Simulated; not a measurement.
# AlB2Fe2, r2SCAN: a self-consistent calculation at fixed positions

Program: an electronic-structure code (development build), plane waves with its own PAW datasets. The cell matches entry 1530233 of the Crystallography Open Database, at 1.007 times its volume per atom.

## Input

Lengths are in Å, energies in eV and positions fractional. Keys for the starting density, mixing and convergence are left out.

```yaml
crystal:
  lattice:
    - [2.92965, 0.0, 0.0]
    - [1.464825, -5.535566, 0.0]
    - [0.0, 0.0, -2.881541]
  atoms:
    - { symbol: Al, position: [0.0, 0.0, 0.0] }
    - { symbol: B, position: [0.22, 0.56, 0.0] }
    - { symbol: B, position: [0.78, 0.44, 0.0] }
    - { symbol: Fe, position: [0.352, 0.296, 0.5] }
    - { symbol: Fe, position: [0.648, 0.704, 0.5] }
kpoints:
  mp_grid: { grid: [6, 3, 6], shift: [0.0, 0.5, 0.5] }
magnetization:
  spin_polarized: false
scf:
  occupations: { method: fermi_dirac }
  lower_state_search: "off"
hamiltonian:
  pseudopotentials: { kind: paw }
  xc: r2scan
basis:
  ecutwfc: 500
```

## Result

- Free energy: -9825.5612 eV per cell, -1965.1122 eV per atom (its zero depends on the PAW datasets)
- Energy extrapolated to zero smearing: -9825.4845 eV per cell
- Valence electrons: 41
- k-points at the start of the run: 30
- Spin: not polarised

Electrons near each atom are the smooth valence density's integral over a sphere (radii in Å: Al 1.40, B 1.15, Fe 1.40). The spheres may overlap, only waves up to 11 Å⁻¹ are summed, and the values aren't ionic charges.

| Atom | Electrons |
|---|---|
| Al 1 | 2.41 |
| B 2 | 3.70 |
| B 3 | 3.70 |
| Fe 4 | 16.45 |
| Fe 5 | 16.45 |

Long-wave Fourier components of the smooth valence density, as its integral over the cell times exp(-iG·r), in electrons:

| h k l | d, Å | Re | Im |
|---|---|---|---|
| 0 1 0 | 5.536 | -10.7 | 0.00 |
| 0 0 1 | 2.881 | -19.5 | 0.00 |
| 1 0 0 | 2.832 | -12.4 | 0.00 |
| 1 1 0 | 2.832 | -12.4 | 0.00 |
| 0 2 0 | 2.768 | -16.1 | 0.00 |
| 0 1 1 | 2.556 | 4.07 | 0.00 |
| 0 1 -1 | 2.556 | 4.07 | 0.00 |
| 1 2 0 | 2.295 | 17.0 | 0.00 |
| 1 -1 0 | 2.295 | 17.0 | 0.00 |
| 1 0 1 | 2.020 | 10.2 | 0.00 |
| 1 0 -1 | 2.020 | 10.2 | 0.00 |
| 1 1 1 | 2.020 | 10.2 | 0.00 |
| 1 1 -1 | 2.020 | 10.2 | 0.00 |
| 0 2 1 | 1.996 | 14.7 | 0.00 |

This state isn't known to be the ground state.
